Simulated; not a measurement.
# CoW2B2, HSE06: a self-consistent calculation at fixed positions

Program: an electronic-structure code (development build), plane waves with its own PAW datasets. The cell is strained, with displaced atoms. It was generated, and needn't be a real material.

## Input

Lengths are in Å, energies in eV and positions fractional. Keys for the starting density, mixing and convergence are left out.

```yaml
crystal:
  lattice:
    - [-0.018967, 0.030219, 3.13319]
    - [3.524038, -2.274687, 1.52377]
    - [3.528689, 2.252497, -1.566008]
  atoms:
    - { symbol: Co, position: [0.999041, 0.995055, 0.002203] }
    - { symbol: W, position: [0.502689, 0.707053, 0.703269] }
    - { symbol: W, position: [0.492935, 0.302057, 0.292364] }
    - { symbol: B, position: [0.796728, 0.697846, 0.293438] }
    - { symbol: B, position: [0.204078, 0.299669, 0.705107] }
kpoints:
  mp_grid: { grid: [5, 3, 3], shift: [0, 0, 0] }
magnetization:
  spin_polarized: false
scf:
  occupations: { method: fermi_dirac, width: 0.0185 }
hamiltonian:
  pseudopotentials: { kind: paw }
  xc: hse06
basis:
  ecutwfc: 420
```

## Result

The hybrid ran on the mesh above. Its free energy and density were then corrected to a 7×5×5 mesh, by adding the change that a PBE run showed between the two meshes.

- Free energy: -26209.3403 eV per cell, -5241.8681 eV per atom (its zero depends on the PAW datasets)
- Valence electrons: 51
- k-points at the start of the run: 23
- Spin: not polarised

Electrons near each atom are the smooth valence density's integral over a sphere (radii in Å: Co 1.39, W 1.40, B 1.15). The spheres may overlap, only waves up to 11 Å⁻¹ are summed, and the values aren't ionic charges.

| Atom | Electrons |
|---|---|
| Co 1 | 17.89 |
| W 2 | 12.80 |
| W 3 | 12.81 |
| B 4 | 3.35 |
| B 5 | 3.31 |

Long-wave Fourier components of the smooth valence density, as its integral over the cell times exp(-iG·r), in electrons:

| h k l | d, Å | Re | Im |
|---|---|---|---|
| 0 1 0 | 3.838 | 7.46 | 0.59 |
| 0 0 1 | 3.817 | 7.96 | -0.28 |
| 0 1 1 | 3.526 | 2.65 | 0.50 |
| 1 0 -1 | 2.876 | 14.1 | 0.27 |
| 1 1 0 | 2.850 | 13.4 | 0.39 |
| 1 0 0 | 2.605 | 0.20 | -0.10 |
| 1 1 -1 | 2.559 | 0.39 | 0.94 |
| 0 1 -1 | 2.278 | 19.1 | 0.06 |
| 1 -1 -1 | 2.109 | 17.4 | 0.09 |
| 0 2 1 | 2.094 | 16.0 | 0.19 |
| 0 1 2 | 2.084 | 16.0 | 0.01 |
| 1 1 1 | 2.082 | 17.3 | 0.23 |
| 1 0 -2 | 2.077 | 17.0 | 0.24 |
| 1 2 0 | 2.065 | 17.1 | 0.38 |

This state isn't known to be the ground state.
